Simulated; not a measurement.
# In3Au3Gd3, PBE +U: a self-consistent calculation at fixed positions

Program: an electronic-structure code (development build), plane waves with its own PAW datasets. The cell is a known structure type with other elements put in, at an estimated volume. It was generated, and needn't be a real material.

## Input

Lengths are in Å, energies in eV and positions fractional. Keys for the starting density, mixing and convergence are left out.

```yaml
crystal:
  lattice:
    - [7.818568, 0.0, 0.0]
    - [-3.909284, 6.7710799, 0.0]
    - [0.0, 0.0, 3.91947222]
  atoms:
    - { symbol: In, position: [0.245, 0.0, 0.0] }
    - { symbol: In, position: [0.755, 0.755, 0.0] }
    - { symbol: In, position: [0.0, 0.245, 0.0] }
    - { symbol: Au, position: [0.0, 0.0, 0.5] }
    - { symbol: Gd, position: [0.585, 0.0, 0.5], spin: 7.0 }
    - { symbol: Gd, position: [0.415, 0.415, 0.5], spin: -7.0 }
    - { symbol: Gd, position: [0.0, 0.585, 0.5], spin: 7.0 }
    - { symbol: Au, position: [0.3333, 0.6667, 0.0] }
    - { symbol: Au, position: [0.6667, 0.3333, 0.0] }
kpoints:
  mp_grid: { grid: [3, 3, 5], shift: [0.0, 0.0, 0.5] }
magnetization:
  spin_polarized: true
scf:
  occupations: { method: fermi_dirac, width: 0.1212 }
hamiltonian:
  pseudopotentials: { kind: paw }
  xc: pbe
  hubbard:
    projectors: all-electron-ortho-atomic
    sites: [{ species: Gd, l: f, u_eff: 7.11 }]
basis:
  ecutwfc: 420
```

## Result

- Free energy: -84244.0972 eV per cell, -9360.4552 eV per atom (its zero depends on the PAW datasets)
- Energy extrapolated to zero smearing: -84243.9945 eV per cell
- Valence electrons: 150
- k-points at the start of the run: 12
- Spin: collinear
- Total spin moment of the cell: about 7.3 μB

Electrons near each atom are the smooth valence density's integral over a sphere (radii in Å: In 1.40, Au 1.40, Gd 1.40). The spheres may overlap, only waves up to 11 Å⁻¹ are summed, and the values aren't ionic charges. The spin moments are the program's own, from other spheres that don't overlap.

| Atom | Electrons | Spin moment, μB |
|---|---|---|
| In 1 | 11.58 | 0.00 |
| In 2 | 11.57 | 0.00 |
| In 3 | 11.58 | 0.00 |
| Au 4 | 18.06 | 0.00 |
| Gd 5 | 15.66 | 7.11 |
| Gd 6 | 15.66 | -7.12 |
| Gd 7 | 15.66 | 7.11 |
| Au 8 | 17.93 | 0.00 |
| Au 9 | 17.93 | 0.00 |

Long-wave Fourier components of the smooth valence density, as its integral over the cell times exp(-iG·r), in electrons:

| h k l | d, Å | Re | Im |
|---|---|---|---|
| 0 1 0 | 6.771 | 0.80 | 0.00 |
| 1 0 0 | 6.771 | 0.80 | 0.00 |
| 1 -1 0 | 6.771 | 0.79 | 0.00 |
| 0 0 1 | 3.920 | 4.11 | 0.00 |
| 1 1 0 | 3.909 | 18.3 | 5.95 |
| 1 -2 0 | 3.909 | 18.3 | 5.95 |
| 2 -1 0 | 3.909 | 18.3 | -5.95 |
| 0 1 1 | 3.392 | -8.75 | 0.00 |
| 0 1 -1 | 3.392 | -8.75 | 0.00 |
| 1 0 1 | 3.392 | -8.75 | 0.00 |
| 1 0 -1 | 3.392 | -8.75 | 0.00 |
| 1 -1 1 | 3.392 | -8.77 | 0.00 |
| 1 -1 -1 | 3.392 | -8.77 | 0.00 |
| 0 2 0 | 3.385 | 14.0 | 0.00 |

This state isn't known to be the ground state.
